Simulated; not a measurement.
# As2Mn2Yb, PBE +U: a self-consistent calculation at fixed positions

Program: an electronic-structure code (development build), plane waves with its own PAW datasets. The cell is strained, with displaced atoms. It was generated, and needn't be a real material.

## Input

Lengths are in Å, energies in eV and positions fractional. Keys for the starting density, mixing and convergence are left out.

```yaml
crystal:
  lattice:
    - [2.123806, 3.699495, -0.006866]
    - [-2.113951, 3.693805, -0.00752]
    - [0.001079, -0.013687, 7.018992]
  atoms:
    - { symbol: As, position: [0.346111, 0.33413, 0.20942], spin: 0.0 }
    - { symbol: As, position: [0.613491, 0.728274, 0.747319], spin: 0.0 }
    - { symbol: Mn, position: [0.282231, 0.453462, 0.638108], spin: 4.5 }
    - { symbol: Mn, position: [0.647111, 0.664092, 0.367609], spin: -4.5 }
    - { symbol: Yb, position: [0.01741, 0.999869, 0.986842], spin: 1.0 }
kpoints:
  mp_grid: { grid: [5, 5, 3], shift: [0.0, 0.0, 0.0] }
magnetization:
  spin_polarized: true
scf:
  occupations: { method: fermi_dirac }
hamiltonian:
  pseudopotentials: { kind: paw }
  xc: pbe
  hubbard:
    projectors: all-electron-ortho-atomic
    sites:
      - { species: Mn, l: d, u_eff: 2.05 }
      - { species: Yb, l: f, u_eff: 5.85 }
basis:
  ecutwfc: 420
```

## Result

- Free energy: -31305.1755 eV per cell, -6261.0351 eV per atom (its zero depends on the PAW datasets)
- Energy extrapolated to zero smearing: -31305.1684 eV per cell
- Valence electrons: 84
- k-points at the start of the run: 38
- Spin: collinear
- Total spin moment of the cell: about 0.0 μB

Electrons near each atom are the smooth valence density's integral over a sphere (radii in Å: As 1.40, Mn 1.40, Yb 1.40). The spheres may overlap, only waves up to 11 Å⁻¹ are summed, and the values aren't ionic charges. The spin moments are the program's own, from other spheres that don't overlap.

| Atom | Electrons | Spin moment, μB |
|---|---|---|
| As 1 | 14.19 | 0.01 |
| As 2 | 14.33 | 0.01 |
| Mn 3 | 14.05 | 4.03 |
| Mn 4 | 13.94 | -4.22 |
| Yb 5 | 22.18 | 0.01 |

Long-wave Fourier components of the smooth valence density, as its integral over the cell times exp(-iG·r), in electrons:

| h k l | d, Å | Re | Im |
|---|---|---|---|
| 0 0 1 | 7.019 | 7.02 | 2.57 |
| 1 1 0 | 3.697 | 1.90 | -0.44 |
| 1 0 0 | 3.681 | -6.08 | -6.03 |
| 0 1 0 | 3.672 | -5.82 | 8.00 |
| 0 0 2 | 3.510 | -5.98 | -2.76 |
| 1 1 -1 | 3.276 | 16.6 | -1.73 |
| 1 1 1 | 3.265 | 22.3 | 2.77 |
| 1 0 -1 | 3.262 | 22.4 | -5.56 |
| 1 0 1 | 3.258 | 20.7 | -0.85 |
| 0 1 -1 | 3.257 | 36.6 | -8.08 |
| 0 1 1 | 3.251 | 16.1 | -5.32 |
| 1 1 -2 | 2.550 | 1.65 | -3.71 |
| 1 0 -2 | 2.542 | 45.9 | -1.62 |
| 1 1 2 | 2.540 | 44.7 | -0.06 |

This state isn't known to be the ground state.
